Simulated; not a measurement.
# Hg8I4O4, PBE: a self-consistent calculation at fixed positions

Program: an electronic-structure code (development build), plane waves with its own PAW datasets. The cell is a slab in vacuum. It was generated, and needn't be a real material.

## Input

Lengths are in Å, energies in eV and positions fractional. Keys for the starting density, mixing and convergence are left out.

```yaml
crystal:
  lattice:
    - [9.679932, 0.0, 0.0]
    - [1.404948, 6.714646, 0.0]
    - [0.0, 0.0, 16.869505]
  atoms:
    - { symbol: Hg, position: [0.841272, 0.781523, 0.02042] }
    - { symbol: Hg, position: [0.08908, 0.732242, 0.071745] }
    - { symbol: Hg, position: [0.012264, 0.252004, 0.208274] }
    - { symbol: Hg, position: [0.739538, 0.305901, 0.150524] }
    - { symbol: Hg, position: [0.313408, 0.831531, 0.2488] }
    - { symbol: Hg, position: [0.468998, 0.723697, 0.053829] }
    - { symbol: Hg, position: [0.252647, 0.284594, 0.374032] }
    - { symbol: Hg, position: [0.372821, 0.309313, 0.165523] }
    - { symbol: I, position: [0.025295, 0.722128, 0.28748] }
    - { symbol: I, position: [0.636624, 0.863578, 0.199678] }
    - { symbol: I, position: [0.545796, 0.370348, 0.329698] }
    - { symbol: I, position: [0.211883, 0.184093, 0.029164] }
    - { symbol: O, position: [0.348739, 0.906899, 0.367819] }
    - { symbol: O, position: [0.297483, 0.682951, 0.134963] }
    - { symbol: O, position: [0.223889, 0.194601, 0.242853] }
    - { symbol: O, position: [0.543585, 0.355572, 0.090403] }
kpoints:
  mp_grid: { grid: [2, 3, 1], shift: [0.5, 0.5, 0.0] }
magnetization:
  spin_polarized: false
scf:
  occupations: { method: fermi_dirac }
  lower_state_search: "off"
hamiltonian:
  pseudopotentials: { kind: paw }
  xc: pbe
basis:
  ecutwfc: 420
```

## Result

- Free energy: -142818.0400 eV per cell, -8926.1275 eV per atom (its zero depends on the PAW datasets)
- Energy extrapolated to zero smearing: -142817.8877 eV per cell
- Valence electrons: 252
- k-points at the start of the run: 3
- Spin: not polarised

Electrons near each atom are the smooth valence density's integral over a sphere (radii in Å: Hg 1.40, I 1.40, O 0.95). The spheres may overlap, only waves up to 11 Å⁻¹ are summed, and the values aren't ionic charges.

| Atom | Electrons |
|---|---|
| Hg 1 | 18.50 |
| Hg 2 | 18.51 |
| Hg 3 | 18.54 |
| Hg 4 | 18.52 |
| Hg 5 | 18.51 |
| Hg 6 | 18.38 |
| Hg 7 | 18.32 |
| Hg 8 | 18.49 |
| I 9 | 15.00 |
| I 10 | 14.99 |
| I 11 | 14.99 |
| I 12 | 15.03 |
| O 13 | 5.34 |
| O 14 | 5.50 |
| O 15 | 5.54 |
| O 16 | 5.48 |

Long-wave Fourier components of the smooth valence density, as its integral over the cell times exp(-iG·r), in electrons:

| h k l | d, Å | Re | Im |
|---|---|---|---|
| 0 0 1 | 16.869 | 83.3 | -171 |
| 1 0 0 | 9.475 | -11.7 | -46.3 |
| 0 0 2 | 8.435 | -30.9 | -56.2 |
| 1 0 1 | 8.261 | -28.8 | 20.2 |
| 1 0 -1 | 8.261 | 39.4 | -5.18 |
| 0 1 0 | 6.715 | -5.47 | -0.35 |
| 1 0 2 | 6.300 | 21.8 | 10.5 |
| 1 0 -2 | 6.300 | -10.0 | 6.90 |
| 0 1 1 | 6.239 | -12.9 | 33.2 |
| 0 1 -1 | 6.239 | 16.0 | 22.4 |
| 1 1 0 | 6.099 | -5.94 | 4.14 |
| 1 1 1 | 5.736 | 2.69 | -4.77 |
| 1 1 -1 | 5.736 | 3.80 | 4.48 |
| 0 0 3 | 5.623 | 17.6 | -19.8 |

This state isn't known to be the ground state.
